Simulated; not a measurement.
# Te3LaPd2, PBE: a self-consistent calculation at fixed positions

Program: an electronic-structure code (development build), plane waves with its own PAW datasets. The cell is a known structure type with other elements put in, then strained and with its atoms displaced. It was generated, and needn't be a real material.

## Input

Lengths are in Å, energies in eV and positions fractional. Keys for the starting density, mixing and convergence are left out.

```yaml
crystal:
  lattice:
    - [5.919176, 0.003511, 0.013452]
    - [-2.956548, 5.148222, -0.007722]
    - [0.010565, -0.000904, 4.686137]
  atoms:
    - { symbol: Te, position: [0.501026, 0.996729, 0.478475] }
    - { symbol: Te, position: [0.487656, 0.522544, 0.517545] }
    - { symbol: Te, position: [0.977748, 0.518102, 0.523398] }
    - { symbol: La, position: [0.027643, 0.022272, 0.066477] }
    - { symbol: Pd, position: [0.366667, 0.748542, 0.09069] }
    - { symbol: Pd, position: [0.632771, 0.294024, 0.998752] }
kpoints:
  mp_grid: { grid: [4, 4, 4], shift: [0.0, 0.5, 0.0] }
magnetization:
  spin_polarized: false
scf:
  occupations: { method: fermi_dirac }
  lower_state_search: "off"
hamiltonian:
  pseudopotentials: { kind: paw }
  xc: pbe
basis:
  ecutwfc: 420
```

## Result

- Free energy: -41135.6700 eV per cell, -6855.9450 eV per atom (its zero depends on the PAW datasets)
- Energy extrapolated to zero smearing: -41135.6246 eV per cell
- Valence electrons: 95
- k-points at the start of the run: 32
- Spin: not polarised

Electrons near each atom are the smooth valence density's integral over a sphere (radii in Å: Te 1.40, La 1.40, Pd 1.40). The spheres may overlap, only waves up to 11 Å⁻¹ are summed, and the values aren't ionic charges.

| Atom | Electrons |
|---|---|
| Te 1 | 14.53 |
| Te 2 | 14.19 |
| Te 3 | 14.16 |
| La 4 | 8.14 |
| Pd 5 | 17.64 |
| Pd 6 | 17.31 |

Long-wave Fourier components of the smooth valence density, as its integral over the cell times exp(-iG·r), in electrons:

| h k l | d, Å | Re | Im |
|---|---|---|---|
| 0 1 0 | 5.150 | -9.78 | 3.10 |
| 1 0 0 | 5.135 | -26.5 | -0.43 |
| 1 -1 0 | 5.129 | -25.0 | -3.05 |
| 0 0 1 | 4.686 | -3.39 | -9.25 |
| 1 0 1 | 3.468 | -6.80 | 4.41 |
| 1 -1 1 | 3.467 | 4.77 | 0.36 |
| 0 1 -1 | 3.467 | 4.57 | 0.99 |
| 0 1 1 | 3.465 | 17.6 | -11.1 |
| 1 0 -1 | 3.455 | 4.64 | -4.38 |
| 1 -1 -1 | 3.453 | -5.04 | -7.87 |
| 1 1 0 | 2.971 | 13.3 | -4.69 |
| 1 -2 0 | 2.968 | 13.5 | 6.15 |
| 2 -1 0 | 2.960 | 18.2 | -4.26 |
| 0 2 0 | 2.575 | 7.75 | 0.61 |

This state isn't known to be the ground state.
